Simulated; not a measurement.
# In4Au2, HSE06: a self-consistent calculation at fixed positions

Program: an electronic-structure code (development build), plane waves with its own PAW datasets. The cell is a known structure type with other elements put in, then strained and with its atoms displaced. It was generated, and needn't be a real material.

## Input

Lengths are in Å, energies in eV and positions fractional. Keys for the starting density, mixing and convergence are left out.

```yaml
crystal:
  lattice:
    - [-3.462393, 3.514242, 2.948207]
    - [3.3503, -3.404088, 2.676092]
    - [3.470508, 3.412202, -2.813336]
  atoms:
    - { symbol: In, position: [0.664765, 0.208577, 0.861037] }
    - { symbol: In, position: [0.155751, 0.298217, 0.483124] }
    - { symbol: In, position: [0.391995, 0.881151, 0.193159] }
    - { symbol: In, position: [0.803248, 0.672355, 0.531864] }
    - { symbol: Au, position: [0.306684, 0.317065, 0.043632] }
    - { symbol: Au, position: [0.706642, 0.714398, 0.965453] }
kpoints:
  mp_grid: { grid: [3, 3, 2], shift: [0, 0, 0] }
magnetization:
  spin_polarized: false
scf:
  occupations: { method: fermi_dirac, width: 0.0402 }
hamiltonian:
  pseudopotentials: { kind: paw }
  xc: hse06
basis:
  ecutwfc: 420
```

## Result

The hybrid ran on the mesh above. Its free energy and density were then corrected to a 4×4×4 mesh, by adding the change that a PBE run showed between the two meshes.

- Free energy: -48711.1821 eV per cell, -8118.5303 eV per atom (its zero depends on the PAW datasets)
- Valence electrons: 90
- k-points at the start of the run: 10
- Spin: not polarised

Electrons near each atom are the smooth valence density's integral over a sphere (radii in Å: In 1.40, Au 1.40). The spheres may overlap, only waves up to 11 Å⁻¹ are summed, and the values aren't ionic charges.

| Atom | Electrons |
|---|---|
| In 1 | 11.48 |
| In 2 | 11.42 |
| In 3 | 11.43 |
| In 4 | 11.49 |
| Au 5 | 18.09 |
| Au 6 | 18.15 |

Long-wave Fourier components of the smooth valence density, as its integral over the cell times exp(-iG·r), in electrons:

| h k l | d, Å | Re | Im |
|---|---|---|---|
| 0 0 1 | 4.866 | 20.2 | -1.65 |
| 1 -1 0 | 4.848 | 24.5 | 0.17 |
| 1 0 0 | 4.448 | -13.3 | 3.81 |
| 1 0 -1 | 4.423 | -1.58 | -1.07 |
| 0 1 -1 | 4.281 | -1.53 | 2.59 |
| 0 1 0 | 4.252 | -7.17 | -2.51 |
| 1 -1 1 | 3.461 | 10.7 | 1.21 |
| 1 -1 -1 | 3.408 | 2.06 | -1.83 |
| 1 1 -1 | 2.809 | 6.60 | 2.08 |
| 2 -1 0 | 2.764 | 17.6 | 1.32 |
| 2 -1 -1 | 2.745 | -15.9 | -2.96 |
| 1 0 1 | 2.727 | -32.1 | 4.79 |
| 1 0 -2 | 2.710 | 19.1 | 2.70 |
| 0 1 -2 | 2.689 | -18.6 | -2.58 |

This state isn't known to be the ground state.
